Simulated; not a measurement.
# O6Se2Pb2, PBE0: a self-consistent calculation at fixed positions

Program: an electronic-structure code (development build), plane waves with its own PAW datasets. The cell is a crystal's, with a point defect. It was generated, and needn't be a real material.

## Input

Lengths are in Å, energies in eV and positions fractional. Keys for the starting density, mixing and convergence are left out.

```yaml
crystal:
  lattice:
    - [4.630626, -0.087189, -0.030096]
    - [-0.105825, 5.515291, -0.00747]
    - [-1.947188, 0.027267, 6.356958]
  atoms:
    - { symbol: O, position: [0.082557, 0.748758, 0.162576] }
    - { symbol: Se, position: [0.905286, 0.24733, 0.8315] }
    - { symbol: O, position: [0.703629, 0.753046, 0.120774] }
    - { symbol: O, position: [0.292819, 0.243504, 0.868613] }
    - { symbol: Pb, position: [0.62203, 0.251861, 0.299373] }
    - { symbol: Pb, position: [0.357813, 0.752259, 0.698516] }
    - { symbol: Se, position: [0.193355, 0.515136, 0.335129] }
    - { symbol: O, position: [0.808592, 0.010279, 0.667863] }
    - { symbol: O, position: [0.801465, 0.487104, 0.661712] }
    - { symbol: O, position: [0.20677, 0.979159, 0.340717] }
kpoints:
  mp_grid: { grid: [3, 2, 2], shift: [0, 0, 0] }
magnetization:
  spin_polarized: false
scf:
  occupations: { method: gaussian, width: 0.0147 }
hamiltonian:
  pseudopotentials: { kind: paw }
  xc: pbe0
basis:
  ecutwfc: 420
```

## Result

The hybrid ran on the mesh above. Its free energy and density were then corrected to a 4×3×3 mesh, by adding the change that a PBE run showed between the two meshes.

- Free energy: -38144.3559 eV per cell, -3814.4356 eV per atom (its zero depends on the PAW datasets)
- Valence electrons: 96
- k-points at the start of the run: 8
- Spin: not polarised

Electrons near each atom are the smooth valence density's integral over a sphere (radii in Å: O 0.95, Se 1.40, Pb 1.40). The spheres may overlap, only waves up to 11 Å⁻¹ are summed, and the values aren't ionic charges.

| Atom | Electrons |
|---|---|
| O 1 | 5.58 |
| Se 2 | 16.75 |
| O 3 | 5.37 |
| O 4 | 5.70 |
| Pb 5 | 11.88 |
| Pb 6 | 11.81 |
| Se 7 | 15.76 |
| O 8 | 5.80 |
| O 9 | 5.76 |
| O 10 | 5.44 |

Long-wave Fourier components of the smooth valence density, as its integral over the cell times exp(-iG·r), in electrons:

| h k l | d, Å | Re | Im |
|---|---|---|---|
| 0 0 1 | 6.344 | -5.63 | 0.60 |
| 0 1 0 | 5.512 | -7.87 | -7.24 |
| 1 0 0 | 4.417 | 8.09 | -3.45 |
| 1 0 -1 | 4.273 | 15.0 | 2.10 |
| 0 1 -1 | 4.167 | -1.97 | -11.5 |
| 0 1 1 | 4.155 | 10.5 | 3.07 |
| 1 -1 0 | 3.511 | -17.0 | 11.0 |
| 1 -1 -1 | 3.434 | 23.9 | 0.71 |
| 1 1 0 | 3.386 | 11.5 | 1.56 |
| 1 1 -1 | 3.323 | -32.0 | -11.6 |
| 1 0 1 | 3.203 | -6.43 | 9.36 |
| 0 0 2 | 3.172 | -32.1 | 11.4 |
| 1 0 -2 | 3.043 | -17.0 | -4.18 |
| 1 -1 1 | 2.804 | -5.49 | -0.45 |

This state isn't known to be the ground state.
